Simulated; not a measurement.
# Ga4Au4, a composed functional: a self-consistent calculation at fixed positions

Program: an electronic-structure code (development build), plane waves with its own PAW datasets. The cell is a known structure type with other elements put in, at an estimated volume. It was generated, and needn't be a real material.

## Input

Lengths are in Å, energies in eV and positions fractional. Keys for the starting density, mixing and convergence are left out.

```yaml
crystal:
  lattice:
    - [5.285642, 0.0, 0.0]
    - [0.057198, 5.285332, 0.0]
    - [0.057198, 0.056576, 5.28503]
  atoms:
    - { symbol: Ga, position: [0.0, 0.0, 0.0] }
    - { symbol: Ga, position: [0.5, 0.5, 0.0] }
    - { symbol: Ga, position: [0.0, 0.5, 0.5] }
    - { symbol: Ga, position: [0.5, 0.0, 0.5] }
    - { symbol: Au, position: [0.5, 0.5, 0.5] }
    - { symbol: Au, position: [0.0, 0.0, 0.5] }
    - { symbol: Au, position: [0.5, 0.0, 0.0] }
    - { symbol: Au, position: [0.0, 0.5, 0.0] }
kpoints:
  mp_grid: { grid: [2, 2, 2], shift: [0, 0, 0] }
magnetization:
  spin_polarized: false
scf:
  occupations: { method: cold, width: 0.0742 }
hamiltonian:
  pseudopotentials: { kind: paw }
  xc:
    exchange: hjs_pbesol
    correlation: pbesol
    exx: { coeff: 0.348, omega: 0.153 }
basis:
  ecutwfc: 420
```

## Result

The hybrid ran on the mesh above. Its free energy and density were then corrected to a 4×4×4 mesh, by adding the change that a PBEsol run showed between the two meshes.

- Free energy: -67287.7132 eV per cell, -8410.9641 eV per atom (its zero depends on the PAW datasets)
- Valence electrons: 128
- k-points at the start of the run: 4
- Spin: not polarised

Electrons near each atom are the smooth valence density's integral over a sphere (radii in Å: Ga 1.40, Au 1.40). The spheres may overlap, only waves up to 11 Å⁻¹ are summed, and the values aren't ionic charges.

| Atom | Electrons |
|---|---|
| Ga 1 | 12.11 |
| Ga 2 | 12.11 |
| Ga 3 | 12.11 |
| Ga 4 | 12.11 |
| Au 5 | 18.03 |
| Au 6 | 18.03 |
| Au 7 | 18.03 |
| Au 8 | 18.03 |

Long-wave Fourier components of the smooth valence density, as the integral over the cell of the density times exp(-iG·r), in electrons:

| h k l | d, Å | Re | Im |
|---|---|---|---|
| 1 1 1 | 3.084 | -11.4 | 0.00 |
| 1 -1 1 | 3.041 | -11.1 | 0.00 |
| 1 1 -1 | 3.041 | -11.1 | 0.00 |
| 1 -1 -1 | 3.041 | -11.1 | 0.00 |
| 0 0 2 | 2.643 | 74.9 | 0.00 |
| 2 0 0 | 2.643 | 74.9 | 0.00 |
| 0 2 0 | 2.643 | 74.9 | 0.00 |
| 2 0 2 | 1.879 | 51.8 | 0.00 |
| 0 2 2 | 1.879 | 51.8 | 0.00 |
| 2 2 0 | 1.879 | 51.8 | 0.00 |
| 2 -2 0 | 1.859 | 51.0 | 0.00 |
| 0 2 -2 | 1.859 | 51.0 | 0.00 |
| 2 0 -2 | 1.859 | 51.0 | 0.00 |

This state isn't known to be the ground state.
